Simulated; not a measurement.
# Cd4Tl2Ag2, HSE06: a self-consistent calculation at fixed positions

Program: an electronic-structure code (development build), plane waves with its own PAW datasets. The cell is a known structure type with other elements put in, at an estimated volume. It was generated, and needn't be a real material.

## Input

Lengths are in Å, energies in eV and positions fractional. Keys for the starting density, mixing and convergence are left out.

```yaml
crystal:
  lattice:
    - [-3.757138, 3.757138, 3.4508]
    - [3.757138, -3.757138, 3.4508]
    - [3.757138, 3.757138, -3.4508]
  atoms:
    - { symbol: Cd, position: [0.682, 0.182, 0.864] }
    - { symbol: Cd, position: [0.182, 0.318, 0.5] }
    - { symbol: Cd, position: [0.318, 0.818, 0.136] }
    - { symbol: Cd, position: [0.818, 0.682, 0.5] }
    - { symbol: Tl, position: [0.25, 0.25, 0.0] }
    - { symbol: Tl, position: [0.75, 0.75, 0.0] }
    - { symbol: Ag, position: [0.25, 0.75, 0.5] }
    - { symbol: Ag, position: [0.75, 0.25, 0.5] }
kpoints:
  mp_grid: { grid: [2, 2, 2], shift: [0, 0, 0] }
magnetization:
  spin_polarized: false
scf:
  occupations: { method: fermi_dirac }
hamiltonian:
  pseudopotentials: { kind: paw }
  xc: hse06
basis:
  ecutwfc: 420
```

## Result

The hybrid ran on the mesh above. Its free energy and density were then corrected to a 4×4×4 mesh, by adding the change that a PBE run showed between the two meshes.

- Free energy: -71113.1560 eV per cell, -8889.1445 eV per atom (its zero depends on the PAW datasets)
- Valence electrons: 144
- k-points at the start of the run: 4
- Spin: not polarised

Electrons near each atom are the smooth valence density's integral over a sphere (radii in Å: Cd 1.40, Tl 1.40, Ag 1.40). The spheres may overlap, only waves up to 11 Å⁻¹ are summed, and the values aren't ionic charges.

| Atom | Electrons |
|---|---|
| Cd 1 | 18.74 |
| Cd 2 | 18.74 |
| Cd 3 | 18.74 |
| Cd 4 | 18.74 |
| Tl 5 | 11.25 |
| Tl 6 | 11.25 |
| Ag 7 | 18.18 |
| Ag 8 | 18.18 |

Long-wave Fourier components of the smooth valence density, as its integral over the cell times exp(-iG·r), in electrons:

| h k l | d, Å | Re | Im |
|---|---|---|---|
| 0 0 1 | 5.313 | -24.2 | 0.00 |
| 1 -1 0 | 5.313 | -24.2 | 0.00 |
| 1 -1 1 | 3.757 | 5.84 | 0.00 |
| 1 -1 -1 | 3.757 | 5.84 | 0.00 |
| 1 1 -1 | 3.451 | 15.0 | 0.00 |
| 0 1 1 | 3.021 | 37.1 | 0.00 |
| 0 1 -2 | 3.021 | -37.1 | 0.00 |
| 1 0 1 | 3.021 | -37.1 | 0.00 |
| 1 0 -2 | 3.021 | 37.1 | 0.00 |
| 1 -2 0 | 3.021 | -37.1 | 0.00 |
| 1 -2 1 | 3.021 | 37.1 | 0.00 |
| 2 -1 0 | 3.021 | 37.1 | 0.00 |
| 2 -1 -1 | 3.021 | -37.1 | 0.00 |
| 0 2 -1 | 2.894 | 2.25 | 0.00 |

This state isn't known to be the ground state.
